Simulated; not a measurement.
# Fe2Se2O4Cl6, r2SCAN: a self-consistent calculation at fixed positions

Program: an electronic-structure code (development build), plane waves with its own PAW datasets. The cell is a known structure type with other elements put in, at an estimated volume. It was generated, and needn't be a real material.

## Input

Lengths are in Å, energies in eV and positions fractional. Keys for the starting density, mixing and convergence are left out.

```yaml
crystal:
  lattice:
    - [6.27636684, 0.0, 0.0]
    - [-2.45829057, 7.03906477, 0.0]
    - [-2.26694732, -1.40697896, 7.46514375]
  atoms:
    - { symbol: Fe, position: [0.29391, 0.80173, 0.15625] }
    - { symbol: Fe, position: [0.70609, 0.19827, 0.84375] }
    - { symbol: Se, position: [0.38633, 0.75372, 0.77283] }
    - { symbol: Se, position: [0.61367, 0.24628, 0.22717] }
    - { symbol: O, position: [0.382, 0.7677, 0.9637] }
    - { symbol: O, position: [0.618, 0.2323, 0.0363] }
    - { symbol: O, position: [0.5814, 0.9379, 0.7692] }
    - { symbol: O, position: [0.4186, 0.0621, 0.2308] }
    - { symbol: Cl, position: [0.46215, 0.67201, 0.35508] }
    - { symbol: Cl, position: [0.53785, 0.32799, 0.64492] }
    - { symbol: Cl, position: [0.91884, 0.71687, 0.08914] }
    - { symbol: Cl, position: [0.08116, 0.28313, 0.91086] }
    - { symbol: Cl, position: [0.07711, 0.79712, 0.63785] }
    - { symbol: Cl, position: [0.92289, 0.20288, 0.36215] }
kpoints:
  mp_grid: { grid: [3, 3, 3], shift: [0.0, 0.5, 0.0] }
magnetization:
  spin_polarized: false
scf:
  occupations: { method: cold, width: 0.2526 }
  lower_state_search: "off"
hamiltonian:
  pseudopotentials: { kind: paw }
  xc: r2scan
basis:
  ecutwfc: 500
```

## Result

- Free energy: -28697.7213 eV per cell, -2049.8372 eV per atom (its zero depends on the PAW datasets)
- Energy extrapolated to zero smearing: -28697.6683 eV per cell
- Valence electrons: 130
- k-points at the start of the run: 14
- Spin: not polarised

Electrons near each atom are the smooth valence density's integral over a sphere (radii in Å: Fe 1.40, Se 1.40, O 0.95, Cl 1.28). The spheres may overlap, only waves up to 11 Å⁻¹ are summed, and the values aren't ionic charges.

| Atom | Electrons |
|---|---|
| Fe 1 | 16.50 |
| Fe 2 | 16.50 |
| Se 3 | 17.94 |
| Se 4 | 17.94 |
| O 5 | 6.10 |
| O 6 | 6.10 |
| O 7 | 6.08 |
| O 8 | 6.08 |
| Cl 9 | 6.23 |
| Cl 10 | 6.23 |
| Cl 11 | 6.24 |
| Cl 12 | 6.24 |
| Cl 13 | 6.33 |
| Cl 14 | 6.33 |

Long-wave Fourier components of the smooth valence density, as its integral over the cell times exp(-iG·r), in electrons:

| h k l | d, Å | Re | Im |
|---|---|---|---|
| 0 0 1 | 7.465 | 28.1 | 0.00 |
| 0 1 0 | 6.917 | 17.1 | 0.00 |
| 0 1 -1 | 5.619 | 12.6 | 0.00 |
| 1 0 0 | 5.595 | -37.2 | 0.00 |
| 1 -1 0 | 5.433 | -57.3 | 0.00 |
| 1 0 -1 | 5.414 | -3.89 | 0.00 |
| 1 -1 -1 | 4.810 | -4.24 | 0.00 |
| 0 1 1 | 4.662 | 0.71 | 0.00 |
| 1 -1 1 | 4.068 | -41.8 | 0.00 |
| 1 0 1 | 3.902 | -11.5 | 0.00 |
| 1 1 -1 | 3.869 | 4.88 | 0.00 |
| 0 0 2 | 3.733 | -33.1 | 0.00 |
| 1 1 0 | 3.732 | 38.2 | 0.00 |
| 1 0 -2 | 3.722 | 40.2 | 0.00 |

This state isn't known to be the ground state.
